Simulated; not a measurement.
# N4H8IrCl2, a composed functional: a self-consistent calculation at fixed positions

Program: an electronic-structure code (development build), plane waves with its own PAW datasets. The cell is a known structure type with other elements put in, at an estimated volume. It was generated, and needn't be a real material.

## Input

Lengths are in Å, energies in eV and positions fractional. Keys for the starting density, mixing and convergence are left out.

```yaml
crystal:
  lattice:
    - [4.585999, 4.045579, 0.0]
    - [4.585999, -4.045579, 0.0]
    - [1.158066, 0.0, -4.175855]
  atoms:
    - { symbol: "N", position: [0.2477, 0.8489, 0.6113] }
    - { symbol: "N", position: [0.1511, 0.7523, 0.3887] }
    - { symbol: "N", position: [0.7523, 0.1511, 0.3887] }
    - { symbol: "N", position: [0.8489, 0.2477, 0.6113] }
    - { symbol: H, position: [0.33, 0.988, 0.48] }
    - { symbol: H, position: [0.012, 0.67, 0.52] }
    - { symbol: H, position: [0.67, 0.012, 0.52] }
    - { symbol: H, position: [0.988, 0.33, 0.48] }
    - { symbol: Ir, position: [0.0, 0.0, 0.0] }
    - { symbol: Cl, position: [0.283, 0.283, 0.0] }
    - { symbol: Cl, position: [0.717, 0.717, 0.0] }
    - { symbol: H, position: [0.367, 0.729, 0.703] }
    - { symbol: H, position: [0.271, 0.633, 0.297] }
    - { symbol: H, position: [0.633, 0.271, 0.297] }
    - { symbol: H, position: [0.729, 0.367, 0.703] }
kpoints:
  mp_grid: { grid: [3, 3, 4], shift: [0.5, 0.5, 0.0] }
magnetization:
  spin_polarized: false
scf:
  occupations: { method: gaussian, width: 0.0175 }
  lower_state_search: "off"
hamiltonian:
  pseudopotentials: { kind: paw }
  xc: { exchange: r2scan, correlation: pbe }
basis:
  ecutwfc: 500
```

## Result

- Free energy: -15784.4797 eV per cell, -1052.2986 eV per atom (its zero depends on the PAW datasets)
- Energy extrapolated to zero smearing: -15784.4788 eV per cell
- Valence electrons: 59
- k-points at the start of the run: 14
- Spin: not polarised

Electrons near each atom are the smooth valence density's integral over a sphere (radii in Å: N 1.02, H 0.66, Ir 1.40, Cl 1.28). The spheres may overlap, only waves up to 11 Å⁻¹ are summed, and the values aren't ionic charges.

| Atom | Electrons |
|---|---|
| N 1 | 5.40 |
| N 2 | 5.40 |
| N 3 | 5.40 |
| N 4 | 5.40 |
| H 5 | 0.91 |
| H 6 | 0.91 |
| H 7 | 0.91 |
| H 8 | 0.91 |
| Ir 9 | 15.69 |
| Cl 10 | 6.23 |
| Cl 11 | 6.23 |
| H 12 | 0.91 |
| H 13 | 0.91 |
| H 14 | 0.91 |
| H 15 | 0.91 |

Long-wave Fourier components of the smooth valence density, as its integral over the cell times exp(-iG·r), in electrons:

| h k l | d, Å | Re | Im |
|---|---|---|---|
| 0 1 0 | 5.968 | 17.1 | 0.00 |
| 1 0 0 | 5.968 | 17.1 | 0.00 |
| 1 1 0 | 4.419 | 18.3 | 0.00 |
| 0 0 1 | 4.176 | 7.00 | 0.00 |
| 1 -1 0 | 4.046 | 6.17 | 0.00 |
| 0 1 1 | 3.755 | 6.70 | 0.00 |
| 1 0 1 | 3.755 | 6.70 | 0.00 |
| 1 1 1 | 3.545 | 1.20 | 0.00 |
| 0 1 -1 | 3.164 | 4.94 | 0.00 |
| 1 0 -1 | 3.164 | 4.94 | 0.00 |
| 0 2 0 | 2.984 | -6.02 | 0.00 |
| 2 0 0 | 2.984 | -6.02 | 0.00 |
| 1 -1 1 | 2.906 | 25.9 | 0.00 |
| 1 -1 -1 | 2.906 | 25.9 | 0.00 |

This state isn't known to be the ground state.
